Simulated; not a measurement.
# IrP6Ba2Pr, r2SCAN: a self-consistent calculation at fixed positions

Program: an electronic-structure code (development build), plane waves with its own PAW datasets. The cell is a known structure type with other elements put in, at an estimated volume. It was generated, and needn't be a real material.

## Input

Lengths are in Å, energies in eV and positions fractional. Keys for the starting density, mixing and convergence are left out.

```yaml
crystal:
  lattice:
    - [6.588126, 0.0, 0.0]
    - [3.246147, 5.732884, 0.0]
    - [3.246147, 1.892339, 5.411558]
  atoms:
    - { symbol: Ir, position: [0.5, 0.5, 0.5] }
    - { symbol: P, position: [0.7222, 0.7222, 0.2747] }
    - { symbol: P, position: [0.2747, 0.7222, 0.7222] }
    - { symbol: P, position: [0.7222, 0.2747, 0.7222] }
    - { symbol: P, position: [0.2778, 0.2778, 0.7253] }
    - { symbol: P, position: [0.2778, 0.7253, 0.2778] }
    - { symbol: P, position: [0.7253, 0.2778, 0.2778] }
    - { symbol: Ba, position: [0.2505, 0.2505, 0.2505] }
    - { symbol: Ba, position: [0.7495, 0.7495, 0.7495] }
    - { symbol: Pr, position: [0.0, 0.0, 0.0] }
kpoints:
  mp_grid: { grid: [4, 4, 4], shift: [0.0, 0.0, 0.0] }
magnetization:
  spin_polarized: false
scf:
  occupations: { method: fermi_dirac, width: 0.0213 }
  lower_state_search: standard
hamiltonian:
  pseudopotentials: { kind: paw }
  xc: r2scan
basis:
  ecutwfc: 500
```

## Result

- Free energy: -35380.9654 eV per cell, -3538.0965 eV per atom (its zero depends on the PAW datasets)
- Energy extrapolated to zero smearing: -35380.9622 eV per cell
- Valence electrons: 80
- k-points at the start of the run: 13
- Spin: not polarised

Electrons near each atom are the smooth valence density's integral over a sphere (radii in Å: Ir 1.40, P 1.39, Ba 1.40, Pr 1.40). The spheres may overlap, only waves up to 11 Å⁻¹ are summed, and the values aren't ionic charges.

| Atom | Electrons |
|---|---|
| Ir 1 | 17.97 |
| P 2 | 5.06 |
| P 3 | 5.06 |
| P 4 | 5.06 |
| P 5 | 5.06 |
| P 6 | 5.06 |
| P 7 | 5.06 |
| Ba 8 | 7.41 |
| Ba 9 | 7.41 |
| Pr 10 | 10.79 |

Long-wave Fourier components of the smooth valence density, as its integral over the cell times exp(-iG·r), in electrons:

| h k l | d, Å | Re | Im |
|---|---|---|---|
| 0 0 1 | 5.412 | -8.01 | 0.00 |
| 0 1 0 | 5.412 | -8.01 | 0.00 |
| 1 0 0 | 5.412 | -8.01 | 0.00 |
| 1 1 1 | 5.360 | -8.38 | 0.00 |
| 0 1 1 | 4.675 | 17.1 | 0.00 |
| 1 1 0 | 4.675 | 17.1 | 0.00 |
| 1 0 1 | 4.675 | 17.1 | 0.00 |
| 0 1 -1 | 3.318 | 21.4 | 0.00 |
| 1 0 -1 | 3.318 | 21.4 | 0.00 |
| 1 -1 0 | 3.318 | 21.4 | 0.00 |
| 1 2 1 | 3.294 | 21.3 | 0.00 |
| 1 1 2 | 3.294 | 21.3 | 0.00 |
| 2 1 1 | 3.294 | 21.3 | 0.00 |
| 1 -1 -1 | 2.829 | -4.03 | 0.00 |

This state isn't known to be the ground state.
